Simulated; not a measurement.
# Sb4Au4Gd4, PBE +U: a self-consistent calculation at fixed positions

Program: an electronic-structure code (development build), plane waves with its own PAW datasets. The cell is a known structure type with other elements put in, at an estimated volume. It was generated, and needn't be a real material.

## Input

Lengths are in Å, energies in eV and positions fractional. Keys for the starting density, mixing and convergence are left out.

```yaml
crystal:
  lattice:
    - [0.0, 7.8511615, 0.0]
    - [-2.2664368, 3.92558075, 8.23858596]
    - [2.2664368, 3.92558075, 8.23858596]
  atoms:
    - { symbol: Sb, position: [0.20835, 0.12505, 0.12495] }
    - { symbol: Sb, position: [0.70835, 0.62505, 0.62495] }
    - { symbol: Sb, position: [0.29165, 0.37505, 0.37495] }
    - { symbol: Sb, position: [0.79165, 0.87505, 0.87495] }
    - { symbol: Au, position: [0.45835, 0.87505, 0.87495] }
    - { symbol: Au, position: [0.95835, 0.37505, 0.37495] }
    - { symbol: Au, position: [0.04165, 0.62505, 0.62495] }
    - { symbol: Au, position: [0.54165, 0.12505, 0.12495] }
    - { symbol: Gd, position: [0.0, 0.0, 0.0], spin: 7.0 }
    - { symbol: Gd, position: [0.5, 0.5, 0.5], spin: 7.0 }
    - { symbol: Gd, position: [0.25, 0.75, 0.75], spin: 7.0 }
    - { symbol: Gd, position: [0.75, 0.25, 0.25], spin: 7.0 }
kpoints:
  mp_grid: { grid: [3, 4, 4], shift: [0.5, 0.5, 0.5] }
magnetization:
  spin_polarized: true
scf:
  occupations: { method: fermi_dirac }
hamiltonian:
  pseudopotentials: { kind: paw }
  xc: pbe
  hubbard:
    projectors: all-electron-ortho-atomic
    sites: [{ species: Gd, l: f, u_eff: 5.07 }]
basis:
  ecutwfc: 420
```

## Result

- Free energy: -115872.4289 eV per cell, -9656.0357 eV per atom (its zero depends on the PAW datasets)
- Energy extrapolated to zero smearing: -115872.3267 eV per cell
- Valence electrons: 208
- k-points at the start of the run: 16
- Spin: collinear

Electrons near each atom are the smooth valence density's integral over a sphere (radii in Å: Sb 1.40, Au 1.40, Gd 1.40). The spheres may overlap, only waves up to 11 Å⁻¹ are summed, and the values aren't ionic charges. The spin moments are the program's own, from other spheres that don't overlap.

| Atom | Electrons | Spin moment, μB |
|---|---|---|
| Sb 1 | 13.35 | -0.03 |
| Sb 2 | 13.35 | -0.03 |
| Sb 3 | 13.35 | -0.03 |
| Sb 4 | 13.35 | -0.03 |
| Au 5 | 18.05 | 0.00 |
| Au 6 | 18.05 | 0.00 |
| Au 7 | 18.05 | 0.00 |
| Au 8 | 18.05 | 0.00 |
| Gd 9 | 15.61 | 7.24 |
| Gd 10 | 15.61 | 7.24 |
| Gd 11 | 15.61 | 7.24 |
| Gd 12 | 15.61 | 7.24 |

Long-wave Fourier components of the smooth valence density, as the integral over the cell of the density times exp(-iG·r), in electrons:

| h k l | d, Å | Re | Im |
|---|---|---|---|
| 0 2 2 | 4.119 | -50.3 | 0.00 |
| 1 0 1 | 3.926 | 0.30 | -0.02 |
| 1 1 0 | 3.926 | 0.30 | 0.02 |
| 2 1 1 | 3.926 | 0.32 | 0.00 |
| 1 0 -1 | 3.544 | -11.2 | 0.00 |
| 1 1 2 | 3.544 | 11.2 | 0.00 |
| 1 2 1 | 3.544 | 11.2 | 0.00 |
| 1 -1 0 | 3.544 | -11.2 | 0.00 |
| 2 0 0 | 3.544 | 11.2 | 0.00 |
| 2 2 2 | 3.544 | -11.2 | 0.00 |
| 1 2 3 | 2.842 | 78.4 | 0.01 |
| 1 -2 -1 | 2.842 | 78.4 | 0.01 |
| 1 -1 -2 | 2.842 | 78.4 | -0.01 |
| 1 3 2 | 2.842 | 78.4 | -0.01 |

This state isn't known to be the ground state.
